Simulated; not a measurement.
# C4O4, HSE06: a self-consistent calculation at fixed positions

Program: an electronic-structure code (development build), plane waves with its own PAW datasets. The cell is strained, with displaced atoms. It was generated, and needn't be a real material.

## Input

Lengths are in Å, energies in eV and positions fractional. Keys for the starting density, mixing and convergence are left out.

```yaml
crystal:
  lattice:
    - [5.65686962, 0.02757134, -0.01357922]
    - [0.02757134, 5.72187929, -0.04351976]
    - [-0.01357922, -0.04351976, 5.74244375]
  atoms:
    - { symbol: C, position: [0.95575592, 0.94901153, 0.95027026] }
    - { symbol: C, position: [0.53292104, 0.03695255, 0.46125556] }
    - { symbol: C, position: [0.44817875, 0.53307516, 0.05501923] }
    - { symbol: C, position: [0.04104662, 0.44811758, 0.55223268] }
    - { symbol: O, position: [0.06422113, 0.06799357, 0.07969029] }
    - { symbol: O, position: [0.43386604, 0.95114271, 0.58347498] }
    - { symbol: O, position: [0.56417985, 0.41528805, 0.95286738] }
    - { symbol: O, position: [0.9168908, 0.56550288, 0.44188914] }
kpoints:
  mp_grid: { grid: [3, 2, 2], shift: [0, 0, 0] }
magnetization:
  spin_polarized: false
scf:
  occupations: { method: fermi_dirac, width: 0.0148 }
hamiltonian:
  pseudopotentials: { kind: paw }
  xc: hse06
basis:
  ecutwfc: 420
```

## Result

The hybrid ran on the mesh above. Its free energy and density were then corrected to a 3×3×3 mesh, by adding the change that a PBE run showed between the two meshes.

- Free energy: -3264.4907 eV per cell, -408.0613 eV per atom (its zero depends on the PAW datasets)
- Valence electrons: 40
- k-points at the start of the run: 8
- Spin: not polarised

Electrons near each atom are the smooth valence density's integral over a sphere (radii in Å: C 1.06, O 0.95). The spheres may overlap, only waves up to 11 Å⁻¹ are summed, and the values aren't ionic charges.

| Atom | Electrons |
|---|---|
| C 1 | 4.48 |
| C 2 | 5.33 |
| C 3 | 4.90 |
| C 4 | 4.56 |
| O 5 | 5.93 |
| O 6 | 6.22 |
| O 7 | 6.08 |
| O 8 | 5.96 |

Long-wave Fourier components of the smooth valence density, as its integral over the cell times exp(-iG·r), in electrons:

| h k l | d, Å | Re | Im |
|---|---|---|---|
| 0 0 1 | 5.742 | 0.09 | -0.14 |
| 0 1 0 | 5.721 | 0.49 | -1.31 |
| 1 0 0 | 5.657 | -0.30 | 0.21 |
| 0 1 -1 | 4.084 | 0.02 | -5.28 |
| 1 1 0 | 4.042 | -0.67 | -3.88 |
| 1 0 -1 | 4.039 | -0.50 | 3.55 |
| 0 1 1 | 4.022 | -0.48 | -3.69 |
| 1 0 1 | 4.020 | -0.05 | -4.49 |
| 1 -1 0 | 4.003 | 0.04 | -5.59 |
| 1 1 -1 | 3.327 | 23.2 | 2.20 |
| 1 -1 1 | 3.295 | 21.4 | -2.21 |
| 1 1 1 | 3.284 | 22.1 | 0.49 |
| 1 -1 -1 | 3.273 | 21.1 | 2.83 |
| 0 0 2 | 2.871 | 17.4 | -2.42 |

This state isn't known to be the ground state.
